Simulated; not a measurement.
# Rb2F6Ge, PBE: a self-consistent calculation at fixed positions

Program: an electronic-structure code (development build), plane waves with its own PAW datasets. The cell is a slab in vacuum. It was generated, and needn't be a real material.

## Input

Lengths are in Å, energies in eV and positions fractional. Keys for the starting density, mixing and convergence are left out.

```yaml
crystal:
  lattice:
    - [4.898002, 0.0, 0.0]
    - [0.240009, -10.130007, 0.0]
    - [0.0, 0.0, 18.83921101]
  atoms:
    - { symbol: Rb, position: [0.709405, 0.553643, 0.45618937] }
    - { symbol: Rb, position: [0.328957, 0.221473, 0.45635381] }
    - { symbol: F, position: [0.213615, 0.749311, 0.45500311] }
    - { symbol: F, position: [0.200975, 0.956954, 0.52623598] }
    - { symbol: F, position: [0.195654, 0.444457, 0.54687118] }
    - { symbol: F, position: [0.783863, 0.037328, 0.45118662] }
    - { symbol: F, position: [0.767356, 0.813502, 0.53130827] }
    - { symbol: F, position: [0.786582, 0.299015, 0.54881338] }
    - { symbol: Ge, position: [0.003734, 0.887835, 0.45564042] }
kpoints:
  mp_grid: { grid: [4, 2, 1], shift: [0.5, 0.0, 0.0] }
magnetization:
  spin_polarized: false
scf:
  occupations: { method: fermi_dirac, width: 0.0109 }
  lower_state_search: "off"
hamiltonian:
  pseudopotentials: { kind: paw }
  xc: pbe
efield:
  axis: 3
  dipole_correction: true
basis:
  ecutwfc: 420
```

## Result

- Free energy: -15679.0013 eV per cell, -1742.1113 eV per atom (its zero depends on the PAW datasets)
- Energy extrapolated to zero smearing: -15678.9978 eV per cell
- Valence electrons: 74
- k-points at the start of the run: 4
- Spin: not polarised

Electrons near each atom are the smooth valence density's integral over a sphere (radii in Å: Rb 1.40, F 0.96, Ge 1.40). The spheres may overlap, only waves up to 11 Å⁻¹ are summed, and the values aren't ionic charges.

| Atom | Electrons |
|---|---|
| Rb 1 | 7.42 |
| Rb 2 | 7.43 |
| F 3 | 6.73 |
| F 4 | 6.68 |
| F 5 | 6.49 |
| F 6 | 6.66 |
| F 7 | 6.61 |
| F 8 | 6.47 |
| Ge 9 | 14.13 |

Long-wave Fourier components of the smooth valence density, as the integral over the cell of the density times exp(-iG·r), in electrons:

| h k l | d, Å | Re | Im |
|---|---|---|---|
| 0 0 1 | 18.839 | -70.5 | -5.48 |
| 0 1 0 | 10.130 | 11.4 | 7.82 |
| 0 0 2 | 9.420 | 60.7 | 9.86 |
| 0 1 1 | 8.922 | -7.49 | -11.8 |
| 0 1 -1 | 8.922 | -14.6 | -3.59 |
| 0 1 2 | 6.898 | 3.57 | 15.0 |
| 0 1 -2 | 6.898 | 16.8 | -0.23 |
| 0 0 3 | 6.280 | -46.3 | -12.4 |
| 0 1 3 | 5.337 | -0.11 | -16.9 |
| 0 1 -3 | 5.337 | -17.6 | 3.17 |
| 0 2 0 | 5.065 | 0.85 | 18.2 |
| 1 0 0 | 4.897 | 16.1 | 0.83 |
| 0 2 1 | 4.891 | -4.15 | -17.9 |
| 0 2 -1 | 4.891 | 2.45 | -17.3 |

This state isn't known to be the ground state.
